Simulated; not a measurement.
# Cs4Ge2S8, a composed functional: a self-consistent calculation at fixed positions

Program: an electronic-structure code (development build), plane waves with its own PAW datasets. The cell is a known structure type with other elements put in, at an estimated volume, with no exact symmetry. It was generated, and needn't be a real material.

## Input

Lengths are in Å, energies in eV and positions fractional. Keys for the starting density, mixing and convergence are left out.

```yaml
crystal:
  lattice:
    - [-0.01947267, 7.15532611, 0.09230155]
    - [7.56713223, -3.59712616, 0.04449775]
    - [-2.26217865, 3.47931099, -7.88487197]
  atoms:
    - { symbol: Cs, position: [0.162926, 0.042041, 0.710418] }
    - { symbol: Cs, position: [0.843233, 0.959705, 0.277635] }
    - { symbol: Cs, position: [0.415382, 0.67608, 0.841317] }
    - { symbol: Cs, position: [0.596152, 0.334099, 0.159227] }
    - { symbol: Ge, position: [0.169642, 0.621083, 0.313001] }
    - { symbol: Ge, position: [0.831966, 0.361656, 0.693145] }
    - { symbol: S, position: [0.312544, 0.89689, 0.267337] }
    - { symbol: S, position: [0.701108, 0.092583, 0.722656] }
    - { symbol: S, position: [0.127935, 0.352516, 0.11916] }
    - { symbol: S, position: [0.874594, 0.642763, 0.889709] }
    - { symbol: S, position: [0.29607, 0.63451, 0.467487] }
    - { symbol: S, position: [0.157675, 0.371327, 0.53437] }
    - { symbol: S, position: [0.670264, 0.367074, 0.536981] }
    - { symbol: S, position: [0.815986, 0.623201, 0.463761] }
kpoints:
  mp_grid: { grid: [3, 3, 3], shift: [0.5, 0.0, 0.0] }
magnetization:
  spin_polarized: false
scf:
  occupations: { method: fermi_dirac, width: 0.0305 }
  lower_state_search: "off"
hamiltonian:
  pseudopotentials: { kind: paw }
  xc: { exchange: slater, correlation: none }
basis:
  ecutwfc: 420
```

## Result

- Free energy: -36411.2573 eV per cell, -2600.8041 eV per atom (its zero depends on the PAW datasets)
- Energy extrapolated to zero smearing: -36411.2573 eV per cell
- Valence electrons: 112
- k-points at the start of the run: 14
- Spin: not polarised

Electrons near each atom are the smooth valence density's integral over a sphere (radii in Å: Cs 1.40, Ge 1.40, S 1.32). The spheres may overlap, only waves up to 11 Å⁻¹ are summed, and the values aren't ionic charges.

| Atom | Electrons |
|---|---|
| Cs 1 | 6.64 |
| Cs 2 | 6.63 |
| Cs 3 | 6.64 |
| Cs 4 | 6.64 |
| Ge 5 | 13.89 |
| Ge 6 | 13.60 |
| S 7 | 5.20 |
| S 8 | 5.29 |
| S 9 | 5.25 |
| S 10 | 5.19 |
| S 11 | 5.72 |
| S 12 | 5.30 |
| S 13 | 5.38 |
| S 14 | 5.26 |

Long-wave Fourier components of the smooth valence density, as its integral over the cell times exp(-iG·r), in electrons:

| h k l | d, Å | Re | Im |
|---|---|---|---|
| 0 0 1 | 7.901 | -18.6 | -0.16 |
| 0 1 0 | 7.245 | -22.7 | -0.69 |
| 0 1 -1 | 6.310 | -6.50 | -0.56 |
| 1 0 0 | 6.250 | 12.7 | 0.32 |
| 1 -1 1 | 6.196 | 13.9 | -0.80 |
| 1 -1 0 | 5.764 | -23.3 | 1.55 |
| 1 0 1 | 5.634 | -24.1 | 0.73 |
| 0 1 1 | 4.713 | 20.1 | 1.54 |
| 1 0 -1 | 4.397 | 11.0 | 0.77 |
| 1 -1 2 | 4.302 | 8.77 | -2.60 |
| 1 -2 1 | 4.128 | 8.17 | -0.25 |
| 1 1 0 | 4.110 | 12.0 | -0.40 |
| 0 1 -2 | 3.977 | 19.8 | 2.78 |
| 0 0 2 | 3.951 | -21.1 | -0.59 |

This state isn't known to be the ground state.
